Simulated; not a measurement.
# TiGa3, LDA with spin-orbit coupling: a self-consistent calculation at fixed positions

Program: an electronic-structure code (development build), plane waves with its own PAW datasets. The cell is a known structure type with other elements put in, at an estimated volume. It was generated, and needn't be a real material.

## Input

Lengths are in Å, energies in eV and positions fractional. Keys for the starting density, mixing and convergence are left out.

```yaml
crystal:
  lattice:
    - [0.0, 3.762899, 0.0]
    - [3.762899, 0.0, 0.0]
    - [1.881449, 1.881449, -4.355908]
  atoms:
    - { symbol: Ti, position: [0.0, 0.0, 0.0] }
    - { symbol: Ga, position: [0.5, 0.5, 0.0] }
    - { symbol: Ga, position: [0.25, 0.75, 0.5] }
    - { symbol: Ga, position: [0.75, 0.25, 0.5] }
kpoints:
  mp_grid: { grid: [5, 5, 4], shift: [0.5, 0.5, 0.5] }
magnetization:
  noncollinear: true
  spin_orbit: true
scf:
  occupations: { method: gaussian, width: 0.0717 }
hamiltonian:
  pseudopotentials: { kind: paw_fr }
  xc: lda
basis:
  ecutwfc: 420
```

## Result

- Free energy: -13573.2601 eV per cell, -3393.3150 eV per atom (its zero depends on the PAW datasets)
- Energy extrapolated to zero smearing: -13573.2575 eV per cell
- Valence electrons: 51
- k-points at the start of the run: 30
- Spin: spinor wavefunctions, with every site's spin moment under 0.01 μB

Electrons near each atom are the smooth valence density's integral over a sphere (radii in Å: Ti 1.40, Ga 1.40). The spheres may overlap, only waves up to 11 Å⁻¹ are summed, and the values aren't ionic charges.

| Atom | Electrons |
|---|---|
| Ti 1 | 10.97 |
| Ga 2 | 12.21 |
| Ga 3 | 12.23 |
| Ga 4 | 12.23 |

Long-wave Fourier components of the smooth valence density, as its integral over the cell times exp(-iG·r), in electrons:

| h k l | d, Å | Re | Im |
|---|---|---|---|
| 0 0 1 | 4.356 | -1.47 | 0.00 |
| 0 1 1 | 3.454 | -1.64 | 0.00 |
| 1 0 1 | 3.454 | -1.64 | 0.00 |
| 0 1 0 | 3.454 | -1.64 | 0.00 |
| 1 0 0 | 3.454 | -1.64 | 0.00 |
| 1 1 1 | 2.661 | -1.92 | 0.00 |
| 1 -1 0 | 2.661 | -1.92 | 0.00 |
| 0 1 2 | 2.299 | -2.07 | 0.00 |
| 1 0 2 | 2.299 | -2.07 | 0.00 |
| 0 1 -1 | 2.299 | -2.08 | 0.00 |
| 1 0 -1 | 2.299 | -2.08 | 0.00 |
| 1 1 0 | 2.271 | 28.4 | 0.00 |
| 1 1 2 | 2.271 | 28.4 | 0.00 |
| 1 -1 1 | 2.271 | 28.4 | 0.00 |

This state isn't known to be the ground state.
